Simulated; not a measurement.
# Na2Al2H8, r2SCAN: a self-consistent calculation at fixed positions

Program: an electronic-structure code (development build), plane waves with its own PAW datasets. The cell is a known structure type with other elements put in, at an estimated volume, with no exact symmetry. It was generated, and needn't be a real material.

## Input

Lengths are in Å, energies in eV and positions fractional. Keys for the starting density, mixing and convergence are left out.

```yaml
crystal:
  lattice:
    - [-0.0012467, 4.86181681, 0.00124267]
    - [4.8557948, -0.0012467, -0.05107433]
    - [2.48310608, 2.42892708, -5.33287528]
  atoms:
    - { symbol: Na, position: [0.368322, 0.137591, 0.751953] }
    - { symbol: Na, position: [0.616026, 0.875227, 0.248677] }
    - { symbol: Al, position: [0.878914, 0.640175, 0.735294] }
    - { symbol: Al, position: [0.128667, 0.390545, 0.248652] }
    - { symbol: H, position: [0.631697, 0.302151, 0.922321] }
    - { symbol: H, position: [0.810512, 0.451734, 0.410918] }
    - { symbol: H, position: [0.941857, 0.79511, 0.922541] }
    - { symbol: H, position: [0.285884, 0.130655, 0.420407] }
    - { symbol: H, position: [0.368395, 0.697072, 0.082907] }
    - { symbol: H, position: [0.197037, 0.565217, 0.580524] }
    - { symbol: H, position: [0.053606, 0.222199, 0.083675] }
    - { symbol: H, position: [0.724806, 0.862376, 0.584485] }
kpoints:
  mp_grid: { grid: [4, 4, 4], shift: [0.0, 0.0, 0.0] }
magnetization:
  spin_polarized: false
scf:
  occupations: { method: cold, width: 0.0149 }
  lower_state_search: "off"
hamiltonian:
  pseudopotentials: { kind: paw }
  xc: r2scan
basis:
  ecutwfc: 500
```

## Result

- Free energy: -4187.8121 eV per cell, -348.9843 eV per atom (its zero depends on the PAW datasets)
- Energy extrapolated to zero smearing: -4187.8121 eV per cell
- Valence electrons: 32
- k-points at the start of the run: 36
- Spin: not polarised

Electrons near each atom are the smooth valence density's integral over a sphere (radii in Å: Na 1.40, Al 1.40, H 0.66). The spheres may overlap, only waves up to 11 Å⁻¹ are summed, and the values aren't ionic charges.

| Atom | Electrons |
|---|---|
| Na 1 | 8.28 |
| Na 2 | 8.30 |
| Al 3 | 2.42 |
| Al 4 | 2.43 |
| H 5 | 0.70 |
| H 6 | 0.73 |
| H 7 | 0.68 |
| H 8 | 0.70 |
| H 9 | 0.73 |
| H 10 | 0.72 |
| H 11 | 0.70 |
| H 12 | 0.74 |

Long-wave Fourier components of the smooth valence density, as the integral over the cell of the density times exp(-iG·r), in electrons:

| h k l | d, Å | Re | Im |
|---|---|---|---|
| 0 0 1 | 5.307 | 0.09 | -0.09 |
| 0 1 1 | 4.451 | 8.60 | -0.41 |
| 1 0 0 | 4.421 | -8.08 | -0.54 |
| 1 0 1 | 4.419 | 7.72 | 0.50 |
| 0 1 0 | 4.380 | 7.71 | -0.16 |
| 1 -1 0 | 3.436 | 0.48 | 0.02 |
| 1 1 1 | 3.434 | -0.70 | 0.05 |
| 1 -1 -1 | 2.905 | -13.8 | -1.23 |
| 1 1 2 | 2.903 | 14.0 | 0.14 |
| 0 1 2 | 2.888 | -6.92 | 0.46 |
| 1 -1 1 | 2.865 | 13.9 | 1.43 |
| 1 1 0 | 2.865 | -13.9 | -0.01 |
| 1 0 -1 | 2.861 | -7.80 | -0.44 |
| 1 0 2 | 2.860 | 7.94 | 0.33 |

This state isn't known to be the ground state.
